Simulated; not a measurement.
# Ge7Ag8La8, PBE: a self-consistent calculation at fixed positions

Program: an electronic-structure code (development build), plane waves with its own PAW datasets. The cell is a crystal's, with a point defect. It was generated, and needn't be a real material.

## Input

Lengths are in Å, energies in eV and positions fractional. Keys for the starting density, mixing and convergence are left out.

```yaml
crystal:
  lattice:
    - [4.427474, 7.882286, 0.011029]
    - [-4.588213, 7.975089, -0.077692]
    - [0.076844, -0.033336, 7.963759]
  atoms:
    - { symbol: Ge, position: [0.169193, 0.145701, 0.477877] }
    - { symbol: Ge, position: [0.160443, 0.676926, 0.43163] }
    - { symbol: Ge, position: [0.632595, 0.176594, 0.487918] }
    - { symbol: Ge, position: [0.342137, 0.324452, 0.962772] }
    - { symbol: Ge, position: [0.344611, 0.839217, 0.941485] }
    - { symbol: Ge, position: [0.85495, 0.342202, 0.971667] }
    - { symbol: Ge, position: [0.838561, 0.83843, 0.963989] }
    - { symbol: Ag, position: [0.184342, 0.166453, 0.027165] }
    - { symbol: Ag, position: [0.181812, 0.655206, 0.006498] }
    - { symbol: Ag, position: [0.653854, 0.169477, 0.017556] }
    - { symbol: Ag, position: [0.675579, 0.640785, 0.000167] }
    - { symbol: Ag, position: [0.348337, 0.306693, 0.507918] }
    - { symbol: Ag, position: [0.319548, 0.820894, 0.482928] }
    - { symbol: Ag, position: [0.809713, 0.368211, 0.532673] }
    - { symbol: Ag, position: [0.828653, 0.815128, 0.493213] }
    - { symbol: La, position: [0.01063, 0.007849, 0.240942] }
    - { symbol: La, position: [0.015583, 0.497383, 0.23155] }
    - { symbol: La, position: [0.503674, 0.993604, 0.255324] }
    - { symbol: La, position: [0.510569, 0.482789, 0.23534] }
    - { symbol: La, position: [0.998172, 0.997305, 0.772323] }
    - { symbol: La, position: [0.979587, 0.509008, 0.751701] }
    - { symbol: La, position: [0.499721, 0.002948, 0.743825] }
    - { symbol: La, position: [0.51098, 0.497591, 0.74501] }
kpoints:
  mp_grid: { grid: [3, 3, 3], shift: [0.5, 0.0, 0.5] }
magnetization:
  spin_polarized: false
scf:
  occupations: { method: fermi_dirac }
  lower_state_search: "off"
hamiltonian:
  pseudopotentials: { kind: paw }
  xc: pbe
basis:
  ecutwfc: 420
```

## Result

- Free energy: -140800.5108 eV per cell, -6121.7613 eV per atom (its zero depends on the PAW datasets)
- Energy extrapolated to zero smearing: -140800.3547 eV per cell
- Valence electrons: 338
- k-points at the start of the run: 14
- Spin: not polarised

Electrons near each atom are the smooth valence density's integral over a sphere (radii in Å: Ge 1.40, Ag 1.40, La 1.40). The spheres may overlap, only waves up to 11 Å⁻¹ are summed, and the values aren't ionic charges.

| Atom | Electrons |
|---|---|
| Ge 1 | 12.98 |
| Ge 2 | 13.03 |
| Ge 3 | 13.19 |
| Ge 4 | 13.09 |
| Ge 5 | 13.01 |
| Ge 6 | 13.15 |
| Ge 7 | 12.98 |
| Ag 8 | 18.28 |
| Ag 9 | 18.15 |
| Ag 10 | 18.23 |
| Ag 11 | 18.27 |
| Ag 12 | 18.33 |
| Ag 13 | 18.23 |
| Ag 14 | 18.07 |
| Ag 15 | 18.10 |
| La 16 | 8.18 |
| La 17 | 8.18 |
| La 18 | 8.19 |
| La 19 | 8.19 |
| La 20 | 8.20 |
| La 21 | 8.21 |
| La 22 | 8.23 |
| La 23 | 8.24 |

Long-wave Fourier components of the smooth valence density, as the integral over the cell of the density times exp(-iG·r), in electrons:

| h k l | d, Å | Re | Im |
|---|---|---|---|
| 0 0 1 | 7.962 | 15.7 | 0.92 |
| 1 1 0 | 7.927 | 1.08 | 8.79 |
| 0 1 0 | 7.905 | 1.70 | -11.6 |
| 1 0 0 | 7.768 | -1.57 | -12.4 |
| 0 1 -1 | 5.670 | -10.1 | 8.64 |
| 1 1 -1 | 5.641 | -12.0 | -7.61 |
| 1 0 1 | 5.596 | -11.5 | 4.75 |
| 1 1 1 | 5.595 | 1.91 | -11.1 |
| 0 1 1 | 5.552 | -7.21 | 1.47 |
| 1 0 -1 | 5.525 | 9.77 | 11.7 |
| 1 2 0 | 4.600 | -11.4 | 14.1 |
| 2 1 0 | 4.519 | -10.0 | -12.3 |
| 1 -1 0 | 4.506 | -11.0 | -23.5 |
| 1 2 -1 | 4.013 | 14.7 | -4.25 |

This state isn't known to be the ground state.
